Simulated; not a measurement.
# Ge2O6Li4, r2SCAN: a self-consistent calculation at fixed positions

Program: an electronic-structure code (development build), plane waves with its own PAW datasets. The cell is a slab in vacuum. It was generated, and needn't be a real material.

## Input

Lengths are in Å, energies in eV and positions fractional. Keys for the starting density, mixing and convergence are left out.

```yaml
crystal:
  lattice:
    - [5.443992, 0.0, 0.0]
    - [-2.721809, 4.784285, 0.0]
    - [0.0, 0.0, 19.98375485]
  atoms:
    - { symbol: Ge, position: [0.197737, 0.998677, 0.4268682] }
    - { symbol: Ge, position: [0.834035, 0.018117, 0.55097249] }
    - { symbol: O, position: [0.118425, 0.997867, 0.57465451] }
    - { symbol: O, position: [0.866336, 0.007654, 0.45891169] }
    - { symbol: Li, position: [0.510439, 0.350279, 0.54637996] }
    - { symbol: Li, position: [0.482088, 0.643858, 0.42565158] }
    - { symbol: Li, position: [0.158226, 0.655258, 0.54176897] }
    - { symbol: Li, position: [0.838767, 0.354401, 0.42534549] }
    - { symbol: O, position: [0.469773, 0.304072, 0.44775789] }
    - { symbol: O, position: [0.540691, 0.699077, 0.56978686] }
    - { symbol: O, position: [0.169607, 0.703678, 0.44695337] }
    - { symbol: O, position: [0.825795, 0.311688, 0.56772224] }
kpoints:
  mp_grid: { grid: [4, 4, 1], shift: [0.0, 0.0, 0.0] }
magnetization:
  spin_polarized: false
scf:
  occupations: { method: fermi_dirac, width: 0.0445 }
  lower_state_search: "off"
hamiltonian:
  pseudopotentials: { kind: paw }
  xc: r2scan
efield:
  axis: 3
  dipole_correction: true
  amplitude: 0.036
basis:
  ecutwfc: 500
```

## Result

- Free energy: -12840.9062 eV per cell, -1070.0755 eV per atom (its zero depends on the PAW datasets)
- Energy extrapolated to zero smearing: -12840.8745 eV per cell
- Valence electrons: 76
- k-points at the start of the run: 10
- Spin: not polarised

Electrons near each atom are the smooth valence density's integral over a sphere (radii in Å: Ge 1.40, O 0.95, Li 1.40). The spheres may overlap, only waves up to 11 Å⁻¹ are summed, and the values aren't ionic charges.

| Atom | Electrons |
|---|---|
| Ge 1 | 14.91 |
| Ge 2 | 15.43 |
| O 3 | 5.73 |
| O 4 | 5.73 |
| Li 5 | 3.65 |
| Li 6 | 3.27 |
| Li 7 | 3.48 |
| Li 8 | 3.25 |
| O 9 | 5.83 |
| O 10 | 5.70 |
| O 11 | 5.89 |
| O 12 | 5.78 |

Long-wave Fourier components of the smooth valence density, as its integral over the cell times exp(-iG·r), in electrons:

| h k l | d, Å | Re | Im |
|---|---|---|---|
| 0 0 1 | 19.984 | -69.7 | -0.31 |
| 0 0 2 | 9.992 | 52.4 | 0.36 |
| 0 0 3 | 6.661 | -28.4 | -0.11 |
| 0 0 4 | 4.996 | 3.10 | -0.32 |
| 0 1 0 | 4.784 | 21.3 | -1.17 |
| 1 0 0 | 4.732 | 9.59 | -0.35 |
| 1 -1 0 | 4.732 | 8.50 | -1.05 |
| 0 1 1 | 4.653 | -19.2 | 0.66 |
| 0 1 -1 | 4.653 | -19.8 | 1.63 |
| 1 0 1 | 4.604 | -17.3 | 0.58 |
| 1 0 -1 | 4.604 | -0.36 | -1.02 |
| 1 -1 1 | 4.604 | -15.8 | 1.21 |
| 1 -1 -1 | 4.604 | 0.30 | -0.41 |
| 0 1 2 | 4.315 | 13.9 | -0.39 |

This state isn't known to be the ground state.
